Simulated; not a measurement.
# S8H2P2Eu2, PBE: a self-consistent calculation at fixed positions

Program: an electronic-structure code (development build), plane waves with its own PAW datasets. The cell is a known structure type with other elements put in, at an estimated volume. It was generated, and needn't be a real material.

## Input

Lengths are in Å, energies in eV and positions fractional. Keys for the starting density, mixing and convergence are left out.

```yaml
crystal:
  lattice:
    - [0.0, 7.424657, 0.0]
    - [7.424657, 0.0, 0.0]
    - [3.712329, 3.712329, -6.21353]
  atoms:
    - { symbol: S, position: [0.29176, 0.491, 0.71724] }
    - { symbol: S, position: [0.491, 0.991, 0.71724] }
    - { symbol: S, position: [0.991, 0.79176, 0.71724] }
    - { symbol: S, position: [0.79176, 0.29176, 0.71724] }
    - { symbol: S, position: [0.20824, 0.70824, 0.28276] }
    - { symbol: S, position: [0.009, 0.20824, 0.28276] }
    - { symbol: S, position: [0.509, 0.009, 0.28276] }
    - { symbol: S, position: [0.70824, 0.509, 0.28276] }
    - { symbol: H, position: [0.0, 0.5, 0.0] }
    - { symbol: H, position: [0.5, 0.0, 0.0] }
    - { symbol: P, position: [0.25, 0.75, 0.5] }
    - { symbol: P, position: [0.75, 0.25, 0.5] }
    - { symbol: Eu, position: [0.25, 0.25, 0.5] }
    - { symbol: Eu, position: [0.75, 0.75, 0.5] }
kpoints:
  mp_grid: { grid: [3, 3, 3], shift: [0.0, 0.0, 0.0] }
magnetization:
  spin_polarized: false
scf:
  occupations: { method: fermi_dirac }
  lower_state_search: "off"
hamiltonian:
  pseudopotentials: { kind: paw }
  xc: pbe
basis:
  ecutwfc: 420
```

## Result

- Free energy: -26285.7142 eV per cell, -1877.5510 eV per atom (its zero depends on the PAW datasets)
- Energy extrapolated to zero smearing: -26284.7887 eV per cell
- Valence electrons: 94
- k-points at the start of the run: 6
- Spin: not polarised

Electrons near each atom are the smooth valence density's integral over a sphere (radii in Å: S 1.32, H 0.66, P 1.39, Eu 1.40). The spheres may overlap, only waves up to 11 Å⁻¹ are summed, and the values aren't ionic charges.

| Atom | Electrons |
|---|---|
| S 1 | 5.37 |
| S 2 | 5.37 |
| S 3 | 5.37 |
| S 4 | 5.37 |
| S 5 | 5.37 |
| S 6 | 5.37 |
| S 7 | 5.37 |
| S 8 | 5.37 |
| H 9 | 0.42 |
| H 10 | 0.42 |
| P 11 | 5.43 |
| P 12 | 5.43 |
| Eu 13 | 14.62 |
| Eu 14 | 14.62 |

Long-wave Fourier components of the smooth valence density, as its integral over the cell times exp(-iG·r), in electrons:

| h k l | d, Å | Re | Im |
|---|---|---|---|
| 0 0 1 | 6.213 | -42.7 | 0.00 |
| 1 1 1 | 5.250 | 5.66 | 0.00 |
| 1 -1 0 | 5.250 | 5.66 | 0.00 |
| 1 1 2 | 4.010 | -17.9 | 0.00 |
| 1 1 0 | 4.010 | -17.9 | 0.00 |
| 1 -1 1 | 4.010 | -17.9 | 0.00 |
| 1 -1 -1 | 4.010 | -17.9 | 0.00 |
| 0 2 1 | 3.712 | 19.8 | 0.00 |
| 2 0 1 | 3.712 | 19.8 | 0.00 |
| 1 2 2 | 3.208 | 11.3 | 0.00 |
| 2 1 2 | 3.208 | -11.3 | 0.00 |
| 1 2 1 | 3.208 | 11.3 | 0.00 |
| 1 -2 0 | 3.208 | -11.3 | 0.00 |
| 1 -2 -1 | 3.208 | -11.3 | 0.00 |

This state isn't known to be the ground state.
